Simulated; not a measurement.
# KAlS2O8, r2SCAN: a self-consistent calculation at fixed positions

Program: an electronic-structure code (development build), plane waves with its own PAW datasets. The cell is a known structure type with other elements put in, at an estimated volume, with no exact symmetry. It was generated, and needn't be a real material.

## Input

Lengths are in Å, energies in eV and positions fractional. Keys for the starting density, mixing and convergence are left out.

```yaml
crystal:
  lattice:
    - [4.61504642, 0.01308585, -0.03696127]
    - [-2.2961904, 3.97667011, 0.04494935]
    - [-0.06251819, 0.05169703, 7.76475643]
  atoms:
    - { symbol: K, position: [0.925505, 0.939266, 0.003423] }
    - { symbol: Al, position: [0.019533, 0.970159, 0.490516] }
    - { symbol: S, position: [0.319165, 0.684395, 0.229067] }
    - { symbol: S, position: [0.727225, 0.328977, 0.793673] }
    - { symbol: O, position: [0.321562, 0.678019, 0.01679] }
    - { symbol: O, position: [0.671599, 0.306755, 0.990386] }
    - { symbol: O, position: [0.292975, 0.287329, 0.317133] }
    - { symbol: O, position: [0.631608, 0.965832, 0.319678] }
    - { symbol: O, position: [0.982852, 0.671102, 0.310707] }
    - { symbol: O, position: [0.376197, 0.358758, 0.682154] }
    - { symbol: O, position: [0.989092, 0.653166, 0.648175] }
    - { symbol: O, position: [0.714375, 0.978532, 0.695642] }
kpoints:
  mp_grid: { grid: [5, 5, 3], shift: [0.0, 0.0, 0.5] }
magnetization:
  spin_polarized: false
scf:
  occupations: { method: fermi_dirac, width: 0.0585 }
  lower_state_search: "off"
hamiltonian:
  pseudopotentials: { kind: paw }
  xc: r2scan
basis:
  ecutwfc: 500
```

## Result

- Free energy: -8434.8497 eV per cell, -702.9041 eV per atom (its zero depends on the PAW datasets)
- Energy extrapolated to zero smearing: -8434.8497 eV per cell
- Valence electrons: 72
- k-points at the start of the run: 38
- Spin: not polarised

Electrons near each atom are the smooth valence density's integral over a sphere (radii in Å: K 1.40, Al 1.40, S 1.32, O 0.95). The spheres may overlap, only waves up to 11 Å⁻¹ are summed, and the values aren't ionic charges.

| Atom | Electrons |
|---|---|
| K 1 | 8.01 |
| Al 2 | 2.66 |
| S 3 | 7.21 |
| S 4 | 6.65 |
| O 5 | 5.67 |
| O 6 | 5.77 |
| O 7 | 5.62 |
| O 8 | 5.82 |
| O 9 | 5.76 |
| O 10 | 5.51 |
| O 11 | 5.70 |
| O 12 | 5.58 |

Long-wave Fourier components of the smooth valence density, as the integral over the cell of the density times exp(-iG·r), in electrons:

| h k l | d, Å | Re | Im |
|---|---|---|---|
| 0 0 1 | 7.763 | 4.61 | -1.14 |
| 1 0 0 | 4.003 | 0.56 | 3.91 |
| 0 1 0 | 3.983 | 0.02 | 3.85 |
| 1 -1 0 | 3.983 | -1.52 | 0.51 |
| 0 0 2 | 3.882 | -7.98 | -0.57 |
| 1 -1 -1 | 3.574 | -5.61 | 0.73 |
| 1 0 -1 | 3.568 | 7.03 | 2.83 |
| 0 1 1 | 3.563 | 7.12 | -1.40 |
| 1 0 1 | 3.547 | -9.10 | 2.99 |
| 0 1 -1 | 3.525 | -4.71 | 2.19 |
| 1 -1 1 | 3.514 | 0.59 | 2.91 |
| 1 -1 -2 | 2.809 | -0.97 | -0.51 |
| 0 1 2 | 2.799 | 5.19 | 4.03 |
| 1 0 -2 | 2.797 | 4.31 | 2.58 |

This state isn't known to be the ground state.
